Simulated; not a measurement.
# ZnS, PBE: a self-consistent calculation at fixed positions

Program: an electronic-structure code (development build), plane waves with its own PAW datasets. The cell is a known structure type with other elements put in, at an estimated volume. It was generated, and needn't be a real material.

## Input

Lengths are in Å, energies in eV and positions fractional. Keys for the starting density, mixing and convergence are left out.

```yaml
crystal:
  lattice:
    - [0.0, 2.800325, 2.800325]
    - [2.800325, 0.0, 2.800325]
    - [2.800325, 2.800325, 0.0]
  atoms:
    - { symbol: Zn, position: [0.25, 0.25, 0.25] }
    - { symbol: S, position: [0.0, 0.0, 0.0] }
kpoints:
  mp_grid: { grid: [6, 6, 6], shift: [0.0, 0.0, 0.0] }
magnetization:
  spin_polarized: false
scf:
  occupations: { method: fermi_dirac, width: 0.0239 }
  lower_state_search: "off"
hamiltonian:
  pseudopotentials: { kind: paw }
  xc: pbe
basis:
  ecutwfc: 420
```

## Result

- Free energy: -4222.6723 eV per cell, -2111.3362 eV per atom (its zero depends on the PAW datasets)
- Energy extrapolated to zero smearing: -4222.6723 eV per cell
- Valence electrons: 18
- k-points at the start of the run: 16
- Spin: not polarised

Electrons near each atom are the smooth valence density's integral over a sphere (radii in Å: Zn 1.40, S 1.32). The spheres may overlap, only waves up to 11 Å⁻¹ are summed, and the values aren't ionic charges.

| Atom | Electrons |
|---|---|
| Zn 1 | 11.18 |
| S 2 | 5.36 |

Long-wave Fourier components of the smooth valence density, as its integral over the cell times exp(-iG·r), in electrons:

| h k l | d, Å | Re | Im |
|---|---|---|---|
| 0 0 1 | 3.233 | 2.99 | -8.72 |
| 0 1 0 | 3.233 | 2.99 | -8.72 |
| 1 0 0 | 3.233 | 2.99 | -8.72 |
| 1 1 1 | 3.233 | 2.99 | 8.72 |
| 0 1 1 | 2.800 | -5.78 | 0.00 |
| 1 0 1 | 2.800 | -5.78 | 0.00 |
| 1 1 0 | 2.800 | -5.78 | 0.00 |
| 0 1 -1 | 1.980 | 7.10 | 0.00 |
| 1 0 -1 | 1.980 | 7.10 | 0.00 |
| 1 1 2 | 1.980 | 7.10 | 0.00 |
| 1 -1 0 | 1.980 | 7.10 | 0.00 |
| 1 2 1 | 1.980 | 7.10 | 0.00 |
| 2 1 1 | 1.980 | 7.10 | 0.00 |
| 0 1 2 | 1.689 | 0.20 | 5.49 |

This state isn't known to be the ground state.
